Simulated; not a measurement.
# Sn6Hf10, r2SCAN: a self-consistent calculation at fixed positions

Program: an electronic-structure code (development build), plane waves with its own PAW datasets. The cell matches entry 1523285 of the Crystallography Open Database, at 0.973 times its volume per atom.

## Input

Lengths are in Å, energies in eV and positions fractional. Keys for the starting density, mixing and convergence are left out.

```yaml
crystal:
  lattice:
    - [8.299462, 0.0, 0.0]
    - [-4.149731, 7.187546, 0.0]
    - [0.0, 0.0, 5.684576]
  atoms:
    - { symbol: Sn, position: [0.615, 0.0, 0.25] }
    - { symbol: Sn, position: [0.615, 0.615, 0.75] }
    - { symbol: Sn, position: [0.0, 0.615, 0.25] }
    - { symbol: Sn, position: [0.385, 0.0, 0.75] }
    - { symbol: Sn, position: [0.385, 0.385, 0.25] }
    - { symbol: Sn, position: [0.0, 0.385, 0.75] }
    - { symbol: Hf, position: [0.3333, 0.6667, 0.0] }
    - { symbol: Hf, position: [0.6666, 0.3333, 0.5] }
    - { symbol: Hf, position: [0.6667, 0.3333, 0.0] }
    - { symbol: Hf, position: [0.3334, 0.6667, 0.5] }
    - { symbol: Hf, position: [0.24, 0.0, 0.25] }
    - { symbol: Hf, position: [0.24, 0.24, 0.75] }
    - { symbol: Hf, position: [0.0, 0.24, 0.25] }
    - { symbol: Hf, position: [0.76, 0.0, 0.75] }
    - { symbol: Hf, position: [0.76, 0.76, 0.25] }
    - { symbol: Hf, position: [0.0, 0.76, 0.75] }
kpoints:
  mp_grid: { grid: [3, 3, 3], shift: [0.0, 0.0, 0.0] }
magnetization:
  spin_polarized: false
scf:
  occupations: { method: fermi_dirac }
  lower_state_search: "off"
hamiltonian:
  pseudopotentials: { kind: paw }
  xc: r2scan
basis:
  ecutwfc: 500
```

## Result

- Free energy: -193568.9102 eV per cell, -12098.0569 eV per atom (its zero depends on the PAW datasets)
- Energy extrapolated to zero smearing: -193568.7085 eV per cell
- Valence electrons: 344
- k-points at the start of the run: 10
- Spin: not polarised

Electrons near each atom are the smooth valence density's integral over a sphere (radii in Å: Sn 1.40, Hf 1.40). The spheres may overlap, only waves up to 11 Å⁻¹ are summed, and the values aren't ionic charges.

| Atom | Electrons |
|---|---|
| Sn 1 | 12.64 |
| Sn 2 | 12.65 |
| Sn 3 | 12.65 |
| Sn 4 | 12.64 |
| Sn 5 | 12.65 |
| Sn 6 | 12.65 |
| Hf 7 | 24.14 |
| Hf 8 | 24.14 |
| Hf 9 | 24.14 |
| Hf 10 | 24.14 |
| Hf 11 | 23.88 |
| Hf 12 | 23.88 |
| Hf 13 | 23.88 |
| Hf 14 | 23.88 |
| Hf 15 | 23.88 |
| Hf 16 | 23.88 |

Long-wave Fourier components of the smooth valence density, as its integral over the cell times exp(-iG·r), in electrons:

| h k l | d, Å | Re | Im |
|---|---|---|---|
| 0 1 0 | 7.188 | -6.58 | 0.00 |
| 1 0 0 | 7.188 | -6.61 | 0.00 |
| 1 -1 0 | 7.188 | -6.61 | 0.00 |
| 1 0 1 | 4.459 | 0.02 | 0.00 |
| 1 0 -1 | 4.459 | 0.02 | 0.00 |
| 1 -1 1 | 4.459 | -0.02 | 0.00 |
| 1 -1 -1 | 4.459 | -0.02 | 0.00 |
| 1 1 0 | 4.150 | 18.8 | 0.00 |
| 1 -2 0 | 4.150 | 18.8 | 0.00 |
| 2 -1 0 | 4.150 | 18.8 | 0.00 |
| 0 2 0 | 3.594 | -53.4 | 0.00 |
| 2 0 0 | 3.594 | -53.3 | 0.00 |
| 2 -2 0 | 3.594 | -53.3 | 0.00 |
| 1 1 1 | 3.352 | -27.9 | 0.00 |

This state isn't known to be the ground state.
